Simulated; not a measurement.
# Bi3Se4, a composed functional: a self-consistent calculation at fixed positions

Program: an electronic-structure code (development build), plane waves with its own PAW datasets. The cell is strained, with displaced atoms. It was generated, and needn't be a real material.

## Input

Lengths are in Å, energies in eV and positions fractional. Keys for the starting density, mixing and convergence are left out.

```yaml
crystal:
  lattice:
    - [4.302199, -0.027004, 0.03848]
    - [-2.174486, 3.695348, 0.054271]
    - [-2.036101, 1.511657, 13.653421]
  atoms:
    - { symbol: Bi, position: [0.034354, 0.9579, 0.98767] }
    - { symbol: Bi, position: [0.242091, 0.456463, 0.280161] }
    - { symbol: Bi, position: [0.537304, 0.39859, 0.721762] }
    - { symbol: Se, position: [0.131637, 0.867426, 0.416873] }
    - { symbol: Se, position: [0.89378, 0.138453, 0.57816] }
    - { symbol: Se, position: [0.24856, 0.765055, 0.829305] }
    - { symbol: Se, position: [0.677633, 0.202863, 0.112495] }
kpoints:
  mp_grid: { grid: [5, 5, 2], shift: [0.5, 0.0, 0.0] }
magnetization:
  spin_polarized: false
scf:
  occupations: { method: fermi_dirac, width: 0.1088 }
  lower_state_search: "off"
hamiltonian:
  pseudopotentials: { kind: paw }
  xc: { exchange: r2scan, correlation: pbe }
basis:
  ecutwfc: 500
```

## Result

- Free energy: -59138.3925 eV per cell, -8448.3418 eV per atom (its zero depends on the PAW datasets)
- Energy extrapolated to zero smearing: -59138.3266 eV per cell
- Valence electrons: 109
- k-points at the start of the run: 26
- Spin: not polarised

Electrons near each atom are the smooth valence density's integral over a sphere (radii in Å: Bi 1.40, Se 1.40). The spheres may overlap, only waves up to 11 Å⁻¹ are summed, and the values aren't ionic charges.

| Atom | Electrons |
|---|---|
| Bi 1 | 12.57 |
| Bi 2 | 12.60 |
| Bi 3 | 12.63 |
| Se 4 | 14.79 |
| Se 5 | 14.79 |
| Se 6 | 15.11 |
| Se 7 | 14.93 |

Long-wave Fourier components of the smooth valence density, as its integral over the cell times exp(-iG·r), in electrons:

| h k l | d, Å | Re | Im |
|---|---|---|---|
| 0 0 1 | 13.638 | 1.03 | 4.31 |
| 0 0 2 | 6.819 | -1.37 | 0.54 |
| 0 0 3 | 4.546 | 0.38 | -10.0 |
| 1 -1 -1 | 3.721 | -12.1 | -9.60 |
| 1 0 0 | 3.689 | 13.0 | -11.8 |
| 1 -1 0 | 3.671 | -8.36 | -5.50 |
| 0 1 0 | 3.652 | 13.2 | -5.39 |
| 0 1 1 | 3.647 | -5.24 | 1.73 |
| 1 0 -1 | 3.611 | -7.57 | 7.56 |
| 1 0 1 | 3.513 | -10.1 | -1.58 |
| 1 -1 -2 | 3.513 | -9.48 | -5.16 |
| 0 1 -1 | 3.419 | 7.36 | 0.69 |
| 0 0 4 | 3.410 | -4.91 | -12.7 |
| 0 1 2 | 3.407 | -6.14 | -0.59 |

This state isn't known to be the ground state.
